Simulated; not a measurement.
# F12Sb2Ba, PBE: a self-consistent calculation at fixed positions

Program: an electronic-structure code (development build), plane waves with its own PAW datasets. The cell is strained, with displaced atoms. It was generated, and needn't be a real material.

## Input

Lengths are in Å, energies in eV and positions fractional. Keys for the starting density, mixing and convergence are left out.

```yaml
crystal:
  lattice:
    - [5.027377, -0.13931, -0.079552]
    - [-2.459493, 4.401256, 0.112062]
    - [-1.616249, -2.893228, 7.86033]
  atoms:
    - { symbol: F, position: [0.305669, 0.859734, 0.520108] }
    - { symbol: Sb, position: [0.899182, 0.622066, 0.399252] }
    - { symbol: Sb, position: [0.568372, 0.260203, 0.891826] }
    - { symbol: F, position: [0.176335, 0.021531, 0.771108] }
    - { symbol: F, position: [0.789137, 0.83991, 0.516254] }
    - { symbol: F, position: [0.475563, 0.496374, 0.016453] }
    - { symbol: F, position: [0.627386, 0.483645, 0.769989] }
    - { symbol: F, position: [0.69401, 0.028985, 0.772018] }
    - { symbol: F, position: [0.008302, 0.393456, 0.263759] }
    - { symbol: F, position: [0.496957, 0.374382, 0.266568] }
    - { symbol: F, position: [0.513572, 0.035373, 0.020284] }
    - { symbol: F, position: [0.955985, 0.831897, 0.270008] }
    - { symbol: F, position: [0.980949, 0.51313, 0.016155] }
    - { symbol: Ba, position: [0.992995, 0.000236, 0.998914] }
    - { symbol: F, position: [0.843294, 0.414772, 0.515294] }
kpoints:
  mp_grid: { grid: [5, 5, 3], shift: [0.5, 0.0, 0.0] }
magnetization:
  spin_polarized: false
scf:
  occupations: { method: fermi_dirac }
  lower_state_search: "off"
hamiltonian:
  pseudopotentials: { kind: paw }
  xc: pbe
basis:
  ecutwfc: 420
```

## Result

- Free energy: -28604.4007 eV per cell, -1906.9600 eV per atom (its zero depends on the PAW datasets)
- Energy extrapolated to zero smearing: -28604.4007 eV per cell
- Valence electrons: 124
- k-points at the start of the run: 38
- Spin: not polarised

Electrons near each atom are the smooth valence density's integral over a sphere (radii in Å: F 0.96, Sb 1.40, Ba 1.40). The spheres may overlap, only waves up to 11 Å⁻¹ are summed, and the values aren't ionic charges.

| Atom | Electrons |
|---|---|
| F 1 | 6.94 |
| Sb 2 | 18.53 |
| Sb 3 | 17.85 |
| F 4 | 7.02 |
| F 5 | 6.92 |
| F 6 | 6.94 |
| F 7 | 7.02 |
| F 8 | 6.86 |
| F 9 | 6.86 |
| F 10 | 6.96 |
| F 11 | 6.98 |
| F 12 | 7.03 |
| F 13 | 6.94 |
| Ba 14 | 7.75 |
| F 15 | 7.15 |

Long-wave Fourier components of the smooth valence density, as the integral over the cell of the density times exp(-iG·r), in electrons:

| h k l | d, Å | Re | Im |
|---|---|---|---|
| 0 0 1 | 7.882 | 8.08 | 0.27 |
| 1 -1 0 | 4.379 | -3.24 | -34.2 |
| 0 1 -1 | 4.253 | -5.44 | -39.9 |
| 1 0 -1 | 4.249 | -16.2 | 13.9 |
| 0 1 0 | 4.081 | -7.37 | -2.82 |
| 1 0 0 | 4.061 | 3.32 | 22.5 |
| 0 0 2 | 3.941 | 10.8 | 20.9 |
| 1 -1 -1 | 3.841 | 2.81 | 3.63 |
| 1 -1 1 | 3.815 | 3.30 | 1.24 |
| 1 0 -2 | 3.485 | 9.96 | 2.40 |
| 0 1 -2 | 3.477 | -6.78 | 16.6 |
| 0 1 1 | 3.211 | 10.9 | -4.21 |
| 1 0 1 | 3.193 | -20.2 | -22.8 |
| 1 -1 -2 | 2.941 | -31.8 | 0.08 |

This state isn't known to be the ground state.
